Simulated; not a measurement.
# PbF6ZnAgBiLi2, r2SCAN: a self-consistent calculation at fixed positions

Program: an electronic-structure code (development build), plane waves with its own PAW datasets. The cell is a stack of two films. It was generated, and needn't be a real material.

## Input

Lengths are in Å, energies in eV and positions fractional. Keys for the starting density, mixing and convergence are left out.

```yaml
crystal:
  lattice:
    - [4.890769, -0.039441, -0.041682]
    - [2.411226, 4.354461, -0.046211]
    - [-0.07403, -0.052028, 8.690363]
  atoms:
    - { symbol: Pb, position: [0.889219, 0.333519, 0.082697] }
    - { symbol: F, position: [0.568012, 0.358361, 0.223245] }
    - { symbol: F, position: [0.18555, 0.014084, 0.221481] }
    - { symbol: F, position: [0.923038, 0.64595, 0.227104] }
    - { symbol: F, position: [0.910105, 0.978199, 0.499751] }
    - { symbol: F, position: [0.252174, 0.338557, 0.503022] }
    - { symbol: F, position: [0.512403, 0.676531, 0.497433] }
    - { symbol: Zn, position: [0.210043, 0.679814, 0.369632] }
    - { symbol: Ag, position: [0.468701, 0.130467, 0.933507] }
    - { symbol: Bi, position: [0.448479, 0.143796, 0.643042] }
    - { symbol: Li, position: [0.102542, 0.790789, 0.841196] }
    - { symbol: Li, position: [0.770373, 0.483766, 0.721648] }
kpoints:
  mp_grid: { grid: [4, 4, 2], shift: [0.5, 0.5, 0.5] }
magnetization:
  spin_polarized: false
scf:
  occupations: { method: gaussian, width: 0.0123 }
  lower_state_search: "off"
hamiltonian:
  pseudopotentials: { kind: paw }
  xc: r2scan
basis:
  ecutwfc: 500
```

## Result

- Free energy: -40524.4906 eV per cell, -3377.0409 eV per atom (its zero depends on the PAW datasets)
- Energy extrapolated to zero smearing: -40524.4904 eV per cell
- Valence electrons: 108
- k-points at the start of the run: 16
- Spin: not polarised

Electrons near each atom are the smooth valence density's integral over a sphere (radii in Å: Pb 1.40, F 0.96, Zn 1.40, Ag 1.40, Bi 1.40, Li 1.40). The spheres may overlap, only waves up to 11 Å⁻¹ are summed, and the values aren't ionic charges.

| Atom | Electrons |
|---|---|
| Pb 1 | 12.38 |
| F 2 | 6.79 |
| F 3 | 6.80 |
| F 4 | 6.78 |
| F 5 | 6.74 |
| F 6 | 7.23 |
| F 7 | 6.76 |
| Zn 8 | 12.11 |
| Ag 9 | 18.15 |
| Bi 10 | 14.29 |
| Li 11 | 2.49 |
| Li 12 | 2.57 |

Long-wave Fourier components of the smooth valence density, as its integral over the cell times exp(-iG·r), in electrons:

| h k l | d, Å | Re | Im |
|---|---|---|---|
| 0 0 1 | 8.689 | -4.84 | -11.9 |
| 0 1 0 | 4.373 | 5.05 | -16.8 |
| 0 0 2 | 4.345 | 10.2 | -2.26 |
| 1 0 0 | 4.298 | -11.9 | -11.1 |
| 1 1 0 | 4.239 | -6.52 | 11.3 |
| 0 1 -1 | 3.925 | -6.66 | -32.3 |
| 0 1 1 | 3.888 | 15.5 | -4.30 |
| 1 0 -1 | 3.866 | 0.41 | 30.5 |
| 1 1 -1 | 3.841 | -2.60 | 9.77 |
| 1 0 1 | 3.838 | -1.92 | -7.21 |
| 1 1 1 | 3.779 | -17.3 | -25.6 |
| 0 1 -2 | 3.101 | 20.7 | -10.4 |
| 1 0 -2 | 3.070 | -20.1 | 3.11 |
| 1 1 -2 | 3.066 | 9.45 | -2.22 |

This state isn't known to be the ground state.
